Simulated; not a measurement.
# K3Au3Rh2, a composed functional: a self-consistent calculation at fixed positions

Program: an electronic-structure code (development build), plane waves with its own PAW datasets. The cell is a known structure type with other elements put in, at an estimated volume. It was generated, and needn't be a real material.

## Input

Lengths are in Å, energies in eV and positions fractional. Keys for the starting density, mixing and convergence are left out.

```yaml
crystal:
  lattice:
    - [5.98588386, 0.0, 0.0]
    - [-2.99294142, 5.18393207, 0.0]
    - [-2.99294142, 1.72797769, 6.92783455]
  atoms:
    - { symbol: K, position: [0.5, 0.5, 0.5] }
    - { symbol: Au, position: [0.5, 0.0, 0.0] }
    - { symbol: Au, position: [0.0, 0.5, 0.0] }
    - { symbol: Au, position: [0.5, 0.5, 0.0] }
    - { symbol: Rh, position: [0.2423, 0.7577, 0.7269] }
    - { symbol: Rh, position: [0.7577, 0.2423, 0.2731] }
    - { symbol: K, position: [0.0807, 0.9193, 0.2421] }
    - { symbol: K, position: [0.9193, 0.0807, 0.7579] }
kpoints:
  mp_grid: { grid: [4, 4, 3], shift: [0.0, 0.0, 0.5] }
magnetization:
  spin_polarized: false
scf:
  occupations: { method: gaussian, width: 0.011 }
  lower_state_search: "off"
hamiltonian:
  pseudopotentials: { kind: paw }
  xc: { exchange: b88, correlation: vwn5 }
basis:
  ecutwfc: 420
```

## Result

- Free energy: -57483.4902 eV per cell, -7185.4363 eV per atom (its zero depends on the PAW datasets)
- Energy extrapolated to zero smearing: -57483.4902 eV per cell
- Valence electrons: 118
- k-points at the start of the run: 17
- Spin: not polarised

Electrons near each atom are the smooth valence density's integral over a sphere (radii in Å: K 1.40, Au 1.40, Rh 1.40). The spheres may overlap, only waves up to 11 Å⁻¹ are summed, and the values aren't ionic charges.

| Atom | Electrons |
|---|---|
| K 1 | 7.82 |
| Au 2 | 17.91 |
| Au 3 | 17.91 |
| Au 4 | 17.91 |
| Rh 5 | 16.26 |
| Rh 6 | 16.26 |
| K 7 | 7.87 |
| K 8 | 7.87 |

Long-wave Fourier components of the smooth valence density, as its integral over the cell times exp(-iG·r), in electrons:

| h k l | d, Å | Re | Im |
|---|---|---|---|
| 0 0 1 | 6.928 | 40.5 | 0.00 |
| 1 0 0 | 5.030 | -9.28 | 0.00 |
| 1 -1 -1 | 5.030 | -9.27 | 0.00 |
| 0 1 0 | 5.030 | -9.28 | 0.00 |
| 1 0 -1 | 4.639 | -29.4 | 0.00 |
| 1 -1 0 | 4.639 | -29.4 | 0.00 |
| 0 1 1 | 4.639 | -29.4 | 0.00 |
| 0 1 -1 | 3.670 | 11.5 | 0.00 |
| 1 0 1 | 3.670 | 11.5 | 0.00 |
| 1 -1 -2 | 3.670 | 11.5 | 0.00 |
| 0 0 2 | 3.464 | 10.5 | 0.00 |
| 1 0 -2 | 3.243 | -21.2 | 0.00 |
| 0 1 2 | 3.243 | -21.2 | 0.00 |
| 1 -1 1 | 3.243 | -21.2 | 0.00 |

This state isn't known to be the ground state.
